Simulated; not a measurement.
# Ca4Cu2O6, PBE +U: a self-consistent calculation at fixed positions

Program: an electronic-structure code (development build), plane waves with its own PAW datasets. The cell matches entry 2002257 of the Crystallography Open Database, at 1.046 times its volume per atom.

## Input

Lengths are in Å, energies in eV and positions fractional. Keys for the starting density, mixing and convergence are left out.

```yaml
crystal:
  lattice:
    - [-12.42192777, 3.83548207, 3.30770999]
    - [6.21096388, -1.91774103, 1.653855]
    - [6.21096388, 1.91774103, -1.653855]
  atoms:
    - { symbol: Ca, position: [0.25, 0.65, 0.15] }
    - { symbol: Ca, position: [0.75, 0.65, 0.15] }
    - { symbol: Ca, position: [0.25, 0.35, 0.85] }
    - { symbol: Ca, position: [0.75, 0.35, 0.85] }
    - { symbol: Cu, position: [0.25, 0.0, 0.5] }
    - { symbol: Cu, position: [0.75, 0.0, 0.5] }
    - { symbol: O, position: [0.25, 0.84, 0.34] }
    - { symbol: O, position: [0.75, 0.84, 0.34] }
    - { symbol: O, position: [0.25, 0.16, 0.66] }
    - { symbol: O, position: [0.75, 0.16, 0.66] }
    - { symbol: O, position: [0.0, 0.0, 0.0] }
    - { symbol: O, position: [0.5, 0.0, 0.0] }
kpoints:
  mp_grid: { grid: [4, 6, 5], shift: [0.0, 0.0, 0.5] }
magnetization:
  spin_polarized: true
scf:
  occupations: { method: fermi_dirac }
hamiltonian:
  pseudopotentials: { kind: paw }
  xc: pbe
  hubbard:
    projectors: all-electron-ortho-atomic
    sites: [{ species: Cu, l: d, u_eff: 2.07 }]
basis:
  ecutwfc: 420
```

## Result

- Free energy: -23932.6818 eV per cell, -1994.3902 eV per atom (its zero depends on the PAW datasets)
- Energy extrapolated to zero smearing: -23932.6789 eV per cell
- Valence electrons: 114
- k-points at the start of the run: 62 (the crystal's symmetry wasn't imposed)
- Spin: collinear
- Total spin moment of the cell: about 0.0 μB

Electrons near each atom are the smooth valence density's integral over a sphere (radii in Å: Ca 1.40, Cu 1.40, O 0.95). The spheres may overlap, only waves up to 11 Å⁻¹ are summed, and the values aren't ionic charges. The spin moments are the program's own, from other spheres that don't overlap.

| Atom | Electrons | Spin moment, μB |
|---|---|---|
| Ca 1 | 8.58 | 0.00 |
| Ca 2 | 8.58 | 0.00 |
| Ca 3 | 8.58 | 0.00 |
| Ca 4 | 8.58 | 0.00 |
| Cu 5 | 19.16 | 0.39 |
| Cu 6 | 19.16 | -0.39 |
| O 7 | 5.63 | 0.07 |
| O 8 | 5.63 | -0.07 |
| O 9 | 5.63 | 0.07 |
| O 10 | 5.63 | -0.07 |
| O 11 | 5.69 | 0.00 |
| O 12 | 5.69 | 0.00 |

Long-wave Fourier components of the smooth valence density, as its integral over the cell times exp(-iG·r), in electrons:

| h k l | d, Å | Re | Im |
|---|---|---|---|
| 2 -1 -1 | 6.211 | 26.4 | 0.00 |
| 2 -1 0 | 3.665 | -16.6 | 0.00 |
| 0 0 1 | 3.665 | -16.6 | 0.00 |
| 2 0 -1 | 3.196 | 35.2 | 0.00 |
| 0 1 0 | 3.196 | 35.2 | 0.00 |
| 4 -2 -2 | 3.106 | 7.84 | 0.00 |
| 4 -2 -1 | 2.814 | -22.4 | 0.00 |
| 2 -1 -2 | 2.814 | -22.4 | 0.00 |
| 4 -1 -2 | 2.584 | 37.6 | 0.00 |
| 2 -2 -1 | 2.584 | 37.6 | 0.00 |
| 2 0 0 | 2.505 | -53.4 | 0.00 |
| 0 1 -1 | 2.505 | -53.4 | 0.00 |
| 4 -1 -1 | 2.323 | -6.32 | 0.00 |
| 2 0 -2 | 2.323 | -6.32 | 0.00 |

This state isn't known to be the ground state.
